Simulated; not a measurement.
# O4Mn2, HSE06: a self-consistent calculation at fixed positions

Program: an electronic-structure code (development build), plane waves with its own PAW datasets. The cell is a known structure type with other elements put in, then strained and with its atoms displaced. It was generated, and needn't be a real material.

## Input

Lengths are in Å, energies in eV and positions fractional. Keys for the starting density, mixing and convergence are left out.

```yaml
crystal:
  lattice:
    - [4.780505, 0.001564, 0.003566]
    - [0.001564, 4.634125, -0.032427]
    - [0.00207, -0.018822, 2.719885]
  atoms:
    - { symbol: O, position: [0.28993, 0.297098, 0.00675] }
    - { symbol: O, position: [0.197163, 0.793637, 0.497856] }
    - { symbol: O, position: [0.700785, 0.696341, 0.992987] }
    - { symbol: O, position: [0.807328, 0.191539, 0.493359] }
    - { symbol: Mn, position: [0.996693, 0.008042, 0.002268], spin: 4.5 }
    - { symbol: Mn, position: [0.499228, 0.494202, 0.489691], spin: -4.5 }
kpoints:
  mp_grid: { grid: [4, 4, 7], shift: [0, 0, 0] }
magnetization:
  spin_polarized: true
scf:
  occupations: { method: gaussian, width: 0.2516 }
hamiltonian:
  pseudopotentials: { kind: paw }
  xc: hse06
basis:
  ecutwfc: 420
```

## Result

- Free energy: -10063.5009 eV per cell, -1677.2501 eV per atom (its zero depends on the PAW datasets)
- Energy extrapolated to zero smearing: -10063.5008 eV per cell
- Valence electrons: 54
- k-points at the start of the run: 58
- Spin: collinear
- Total spin moment of the cell: about 0.0 μB

Electrons near each atom are the smooth valence density's integral over a sphere (radii in Å: O 0.95, Mn 1.40). The spheres may overlap, only waves up to 11 Å⁻¹ are summed, and the values aren't ionic charges. The spin moments are the program's own, from other spheres that don't overlap.

| Atom | Electrons | Spin moment, μB |
|---|---|---|
| O 1 | 5.73 | -0.05 |
| O 2 | 5.69 | 0.07 |
| O 3 | 5.70 | -0.03 |
| O 4 | 5.77 | 0.07 |
| Mn 5 | 15.60 | 2.50 |
| Mn 6 | 15.29 | -2.61 |

Long-wave Fourier components of the smooth valence density, as its integral over the cell times exp(-iG·r), in electrons:

| h k l | d, Å | Re | Im |
|---|---|---|---|
| 1 0 0 | 4.780 | 0.69 | 0.04 |
| 0 1 0 | 4.634 | 0.04 | -0.95 |
| 1 1 0 | 3.328 | 22.9 | 0.03 |
| 1 -1 0 | 3.326 | 23.2 | 0.95 |
| 0 0 1 | 2.720 | 0.01 | -0.98 |
| 2 0 0 | 2.390 | 5.42 | 0.26 |
| 1 0 1 | 2.365 | 12.4 | 0.53 |
| 1 0 -1 | 2.362 | 12.8 | -0.18 |
| 0 1 -1 | 2.360 | 12.9 | -0.63 |
| 0 1 1 | 2.331 | 11.9 | 0.08 |
| 0 2 0 | 2.317 | 5.43 | -1.03 |
| 2 1 0 | 2.125 | 7.48 | 0.05 |
| 2 -1 0 | 2.124 | -7.25 | 1.28 |
| 1 -1 1 | 2.117 | 11.6 | 0.05 |

This state isn't known to be the ground state.
